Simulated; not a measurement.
# Ir2Bi4, a composed functional: a self-consistent calculation at fixed positions

Program: an electronic-structure code (development build), plane waves with its own PAW datasets. The cell is a known structure type with other elements put in, then strained and with its atoms displaced. It was generated, and needn't be a real material.

## Input

Lengths are in Å, energies in eV and positions fractional. Keys for the starting density, mixing and convergence are left out.

```yaml
crystal:
  lattice:
    - [0.00127, 4.216639, -0.011463]
    - [6.600546, -2.106307, -0.05489]
    - [1.134427, 0.015681, -5.588364]
  atoms:
    - { symbol: Ir, position: [0.241164, 0.456499, 0.672507] }
    - { symbol: Ir, position: [0.859684, 0.539272, 0.358035] }
    - { symbol: Bi, position: [0.477775, 0.87876, 0.228469] }
    - { symbol: Bi, position: [0.572929, 0.141911, 0.686768] }
    - { symbol: Bi, position: [0.171117, 0.282742, 0.188263] }
    - { symbol: Bi, position: [0.87721, 0.712871, 0.782328] }
kpoints:
  mp_grid: { grid: [3, 2, 2], shift: [0, 0, 0] }
magnetization:
  spin_polarized: false
scf:
  occupations: { method: fermi_dirac, width: 0.0408 }
hamiltonian:
  pseudopotentials: { kind: paw }
  xc:
    exchange: pbe
    correlation: pbe
    exx: { coeff: 0.129, omega: 0.326 }
basis:
  ecutwfc: 420
```

## Result

The hybrid ran on the mesh above. Its free energy and density were then corrected to a 5×3×3 mesh, by adding the change that a PBE run showed between the two meshes.

- Free energy: -73464.8241 eV per cell, -12244.1373 eV per atom (its zero depends on the PAW datasets)
- Valence electrons: 94
- k-points at the start of the run: 8
- Spin: not polarised

Electrons near each atom are the smooth valence density's integral over a sphere (radii in Å: Ir 1.40, Bi 1.40). The spheres may overlap, only waves up to 11 Å⁻¹ are summed, and the values aren't ionic charges.

| Atom | Electrons |
|---|---|
| Ir 1 | 15.93 |
| Ir 2 | 15.92 |
| Bi 3 | 12.75 |
| Bi 4 | 12.79 |
| Bi 5 | 12.76 |
| Bi 6 | 12.78 |

Long-wave Fourier components of the smooth valence density, as its integral over the cell times exp(-iG·r), in electrons:

| h k l | d, Å | Re | Im |
|---|---|---|---|
| 0 1 0 | 6.457 | -17.5 | -1.58 |
| 0 0 1 | 5.578 | -11.8 | 1.34 |
| 0 1 1 | 4.736 | 12.0 | -1.18 |
| 1 -1 0 | 4.009 | -7.14 | 0.42 |
| 1 0 0 | 4.008 | 1.63 | -1.64 |
| 0 1 -1 | 3.844 | 9.44 | 4.73 |
| 1 0 1 | 3.368 | -1.52 | -4.85 |
| 1 -1 -1 | 3.351 | 3.63 | 0.26 |
| 0 2 0 | 3.229 | 1.79 | 0.27 |
| 1 -1 1 | 3.167 | 10.6 | 7.32 |
| 1 0 -1 | 3.152 | 1.42 | -2.13 |
| 0 2 1 | 3.086 | 0.13 | 3.74 |
| 1 -2 0 | 3.013 | -19.9 | 3.59 |
| 1 1 0 | 3.011 | -32.1 | 7.05 |

This state isn't known to be the ground state.
